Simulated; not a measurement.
# Ba4Sb4Zn2, PBE: a self-consistent calculation at fixed positions

Program: an electronic-structure code (development build), plane waves with its own PAW datasets. The cell is strained, with displaced atoms. It was generated, and needn't be a real material.

## Input

Lengths are in Å, energies in eV and positions fractional. Keys for the starting density, mixing and convergence are left out.

```yaml
crystal:
  lattice:
    - [0.110189, -0.056064, 6.797114]
    - [7.050089, -3.573908, 3.539404]
    - [6.993692, 3.679616, -3.315644]
  atoms:
    - { symbol: Ba, position: [0.261981, 0.095923, 0.63538] }
    - { symbol: Ba, position: [0.694063, 0.908694, 0.313472] }
    - { symbol: Ba, position: [0.235993, 0.656836, 0.09458] }
    - { symbol: Ba, position: [0.859423, 0.320438, 0.991208] }
    - { symbol: Sb, position: [0.263118, 0.824074, 0.395537] }
    - { symbol: Sb, position: [0.665873, 0.183957, 0.591914] }
    - { symbol: Sb, position: [0.155592, 0.427269, 0.810377] }
    - { symbol: Sb, position: [0.749838, 0.652482, 0.122896] }
    - { symbol: Zn, position: [0.223561, 0.478397, 0.497143] }
    - { symbol: Zn, position: [0.731548, 0.480196, 0.540924] }
kpoints:
  mp_grid: { grid: [4, 3, 3], shift: [0.5, 0.0, 0.0] }
magnetization:
  spin_polarized: false
scf:
  occupations: { method: fermi_dirac }
  lower_state_search: "off"
hamiltonian:
  pseudopotentials: { kind: paw }
  xc: pbe
basis:
  ecutwfc: 420
```

## Result

- Free energy: -56381.5598 eV per cell, -5638.1560 eV per atom (its zero depends on the PAW datasets)
- Energy extrapolated to zero smearing: -56381.5526 eV per cell
- Valence electrons: 124
- k-points at the start of the run: 18
- Spin: not polarised

Electrons near each atom are the smooth valence density's integral over a sphere (radii in Å: Ba 1.40, Sb 1.40, Zn 1.40). The spheres may overlap, only waves up to 11 Å⁻¹ are summed, and the values aren't ionic charges.

| Atom | Electrons |
|---|---|
| Ba 1 | 7.41 |
| Ba 2 | 7.42 |
| Ba 3 | 7.40 |
| Ba 4 | 7.39 |
| Sb 5 | 13.25 |
| Sb 6 | 13.24 |
| Sb 7 | 13.22 |
| Sb 8 | 13.24 |
| Zn 9 | 11.30 |
| Zn 10 | 11.28 |

Long-wave Fourier components of the smooth valence density, as its integral over the cell times exp(-iG·r), in electrons:

| h k l | d, Å | Re | Im |
|---|---|---|---|
| 0 1 1 | 7.019 | 27.5 | 0.84 |
| 0 0 1 | 6.444 | -22.8 | -0.34 |
| 0 1 0 | 6.364 | -24.7 | 1.29 |
| 1 1 0 | 6.194 | -5.54 | -0.81 |
| 1 0 -1 | 6.039 | 5.41 | 2.92 |
| 1 1 -1 | 4.982 | -5.93 | -1.23 |
| 1 0 0 | 4.899 | 2.12 | -1.21 |
| 1 2 0 | 4.088 | 21.7 | -0.09 |
| 1 1 1 | 4.083 | -20.2 | -11.3 |
| 1 0 -2 | 4.038 | -29.2 | -1.98 |
| 1 -1 -1 | 3.955 | 16.9 | 11.9 |
| 0 1 2 | 3.951 | -21.6 | 1.11 |
| 1 2 1 | 3.913 | -6.78 | 2.21 |
| 0 2 1 | 3.895 | -14.6 | 3.25 |

This state isn't known to be the ground state.
